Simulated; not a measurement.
# V2Cl6, a composed functional: a self-consistent calculation at fixed positions

Program: an electronic-structure code (development build), plane waves with its own PAW datasets. The cell is a slab in vacuum. It was generated, and needn't be a real material.

## Input

Lengths are in Å, energies in eV and positions fractional. Keys for the starting density, mixing and convergence are left out.

```yaml
crystal:
  lattice:
    - [6.005182, 0.0, 0.0]
    - [3.101757, 5.236268, 0.0]
    - [0.0, 0.0, 21.80571117]
  atoms:
    - { symbol: V, position: [0.292023, 0.270614, 0.41342151] }
    - { symbol: V, position: [0.649311, 0.615469, 0.38980614] }
    - { symbol: Cl, position: [0.972236, 0.320532, 0.47676212] }
    - { symbol: Cl, position: [0.652772, 0.940012, 0.45998548] }
    - { symbol: Cl, position: [0.284948, 0.660555, 0.46464118] }
    - { symbol: Cl, position: [0.609311, 0.330142, 0.59926133] }
    - { symbol: Cl, position: [0.000194, 0.596699, 0.61019387] }
    - { symbol: Cl, position: [0.297227, 0.940774, 0.60711067] }
kpoints:
  mp_grid: { grid: [4, 4, 1], shift: [0.5, 0.5, 0.0] }
magnetization:
  spin_polarized: false
scf:
  occupations: { method: fermi_dirac }
  lower_state_search: "off"
hamiltonian:
  pseudopotentials: { kind: paw }
  xc: { exchange: { pbe: 0.67, rpw86: 0.33 }, correlation: pbe }
efield:
  axis: 3
  dipole_correction: true
basis:
  ecutwfc: 420
```

## Result

- Free energy: -12342.6523 eV per cell, -1542.8315 eV per atom (its zero depends on the PAW datasets)
- Energy extrapolated to zero smearing: -12342.3080 eV per cell
- Valence electrons: 68
- k-points at the start of the run: 8
- Spin: not polarised

Electrons near each atom are the smooth valence density's integral over a sphere (radii in Å: V 1.40, Cl 1.28). The spheres may overlap, only waves up to 11 Å⁻¹ are summed, and the values aren't ionic charges.

| Atom | Electrons |
|---|---|
| V 1 | 11.85 |
| V 2 | 11.58 |
| Cl 3 | 6.14 |
| Cl 4 | 6.16 |
| Cl 5 | 6.08 |
| Cl 6 | 5.86 |
| Cl 7 | 5.85 |
| Cl 8 | 5.85 |

Long-wave Fourier components of the smooth valence density, as the integral over the cell of the density times exp(-iG·r), in electrons:

| h k l | d, Å | Re | Im |
|---|---|---|---|
| 0 0 1 | 21.806 | -57.4 | -6.16 |
| 0 0 2 | 10.903 | 31.0 | 11.7 |
| 0 0 3 | 7.269 | -1.13 | -15.8 |
| 0 0 4 | 5.451 | -19.9 | 17.5 |
| 1 1 0 | 5.252 | -10.9 | -7.35 |
| 0 1 0 | 5.236 | -11.6 | -1.50 |
| 1 0 0 | 5.167 | -8.40 | -3.52 |
| 1 1 1 | 5.106 | 5.00 | 11.8 |
| 1 1 -1 | 5.106 | 13.2 | -0.94 |
| 0 1 1 | 5.091 | 8.55 | 6.19 |
| 0 1 -1 | 5.091 | 9.80 | -2.32 |
| 1 0 1 | 5.027 | 7.95 | 9.11 |
| 1 0 -1 | 5.027 | 5.19 | -2.19 |
| 1 1 2 | 4.731 | 1.21 | -11.5 |

This state isn't known to be the ground state.
